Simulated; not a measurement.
# Nb2P2, PBEsol: a self-consistent calculation at fixed positions

Program: an electronic-structure code (development build), plane waves with its own PAW datasets. The cell matches entry 9008973 of the Crystallography Open Database, at 1.014 times its volume per atom.

## Input

Lengths are in Å, energies in eV and positions fractional. Keys for the starting density, mixing and convergence are left out.

```yaml
crystal:
  lattice:
    - [0.0, 3.340379, 0.0]
    - [3.340379, 0.0, 0.0]
    - [1.670189, 1.670189, -5.716318]
  atoms:
    - { symbol: Nb, position: [0.0, 0.0, 0.0] }
    - { symbol: Nb, position: [0.75, 0.25, 0.5] }
    - { symbol: P, position: [0.5, 0.5, 0.0] }
    - { symbol: P, position: [0.25, 0.75, 0.5] }
kpoints:
  mp_grid: { grid: [6, 6, 3], shift: [0.0, 0.0, 0.0] }
magnetization:
  spin_polarized: false
scf:
  occupations: { method: fermi_dirac, width: 0.0187 }
  lower_state_search: "off"
hamiltonian:
  pseudopotentials: { kind: paw }
  xc: pbesol
basis:
  ecutwfc: 420
```

## Result

- Free energy: -10472.3410 eV per cell, -2618.0853 eV per atom (its zero depends on the PAW datasets)
- Energy extrapolated to zero smearing: -10472.3395 eV per cell
- Valence electrons: 36
- k-points at the start of the run: 34
- Spin: not polarised

Electrons near each atom are the smooth valence density's integral over a sphere (radii in Å: Nb 1.40, P 1.39). The spheres may overlap, only waves up to 11 Å⁻¹ are summed, and the values aren't ionic charges.

| Atom | Electrons |
|---|---|
| Nb 1 | 11.72 |
| Nb 2 | 11.72 |
| P 3 | 5.11 |
| P 4 | 5.11 |

Long-wave Fourier components of the smooth valence density, as its integral over the cell times exp(-iG·r), in electrons:

| h k l | d, Å | Re | Im |
|---|---|---|---|
| 0 1 0 | 3.206 | 5.28 | -5.28 |
| 0 1 1 | 3.206 | 5.28 | 5.28 |
| 1 0 0 | 3.206 | 5.28 | 5.28 |
| 1 0 1 | 3.206 | 5.28 | -5.28 |
| 0 0 2 | 2.858 | 16.1 | 0.00 |
| 0 1 2 | 2.512 | 4.30 | -4.30 |
| 1 0 2 | 2.512 | 4.30 | 4.30 |
| 1 0 -1 | 2.512 | 4.30 | -4.30 |
| 0 1 -1 | 2.512 | 4.30 | 4.30 |
| 1 -1 1 | 2.183 | 9.75 | 0.00 |
| 1 -1 -1 | 2.183 | 9.75 | 0.00 |
| 1 1 0 | 2.183 | 9.76 | 0.00 |
| 1 1 2 | 2.183 | 9.76 | 0.00 |
| 0 1 3 | 1.887 | 3.07 | 3.07 |

This state isn't known to be the ground state.
